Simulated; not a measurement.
# Nb4Pt4Si4, PBE: a self-consistent calculation at fixed positions

Program: an electronic-structure code (development build), plane waves with its own PAW datasets. The cell is strained, with displaced atoms. It was generated, and needn't be a real material.

## Input

Lengths are in Å, energies in eV and positions fractional. Keys for the starting density, mixing and convergence are left out.

```yaml
crystal:
  lattice:
    - [6.4404, -0.085917, 0.054912]
    - [-0.051154, 3.838176, 0.014609]
    - [0.063006, 0.028153, 7.26419]
  atoms:
    - { symbol: Nb, position: [0.016255, 0.245358, 0.166439] }
    - { symbol: Nb, position: [0.468356, 0.767728, 0.668544] }
    - { symbol: Nb, position: [0.519079, 0.267181, 0.318612] }
    - { symbol: Nb, position: [0.959623, 0.719669, 0.830729] }
    - { symbol: Pt, position: [0.152644, 0.211839, 0.553665] }
    - { symbol: Pt, position: [0.358193, 0.766953, 0.081844] }
    - { symbol: Pt, position: [0.673001, 0.26859, 0.902111] }
    - { symbol: Pt, position: [0.842306, 0.772051, 0.468451] }
    - { symbol: Si, position: [0.820464, 0.249554, 0.664823] }
    - { symbol: Si, position: [0.71806, 0.727712, 0.123096] }
    - { symbol: Si, position: [0.267766, 0.183591, 0.876538] }
    - { symbol: Si, position: [0.263983, 0.731882, 0.348915] }
kpoints:
  mp_grid: { grid: [3, 5, 3], shift: [0.0, 0.0, 0.0] }
magnetization:
  spin_polarized: false
scf:
  occupations: { method: fermi_dirac }
  lower_state_search: "off"
hamiltonian:
  pseudopotentials: { kind: paw }
  xc: pbe
basis:
  ecutwfc: 420
```

## Result

- Free energy: -70848.4293 eV per cell, -5904.0358 eV per atom (its zero depends on the PAW datasets)
- Energy extrapolated to zero smearing: -70848.3247 eV per cell
- Valence electrons: 140
- k-points at the start of the run: 23
- Spin: not polarised

Electrons near each atom are the smooth valence density's integral over a sphere (radii in Å: Nb 1.40, Pt 1.40, Si 1.40). The spheres may overlap, only waves up to 11 Å⁻¹ are summed, and the values aren't ionic charges.

| Atom | Electrons |
|---|---|
| Nb 1 | 11.30 |
| Nb 2 | 11.33 |
| Nb 3 | 11.47 |
| Nb 4 | 11.71 |
| Pt 5 | 17.40 |
| Pt 6 | 17.70 |
| Pt 7 | 17.72 |
| Pt 8 | 17.29 |
| Si 9 | 5.44 |
| Si 10 | 4.05 |
| Si 11 | 4.01 |
| Si 12 | 4.68 |

Long-wave Fourier components of the smooth valence density, as its integral over the cell times exp(-iG·r), in electrons:

| h k l | d, Å | Re | Im |
|---|---|---|---|
| 0 0 1 | 7.263 | -1.92 | 3.44 |
| 1 0 0 | 6.438 | 0.46 | 2.51 |
| 1 0 1 | 4.860 | -19.3 | 4.85 |
| 1 0 -1 | 4.777 | -4.26 | -2.00 |
| 0 1 0 | 3.837 | 3.70 | 0.25 |
| 0 0 2 | 3.632 | 13.0 | -2.74 |
| 0 1 1 | 3.404 | -8.04 | -0.78 |
| 0 1 -1 | 3.381 | -1.27 | -0.67 |
| 1 -1 0 | 3.336 | 1.04 | -1.24 |
| 1 1 0 | 3.258 | 1.29 | -7.49 |
| 2 0 0 | 3.219 | 5.14 | 5.89 |
| 1 0 2 | 3.187 | -19.7 | -1.00 |
| 1 0 -2 | 3.140 | 32.1 | 0.44 |
| 1 -1 1 | 3.034 | -25.9 | -1.65 |

This state isn't known to be the ground state.
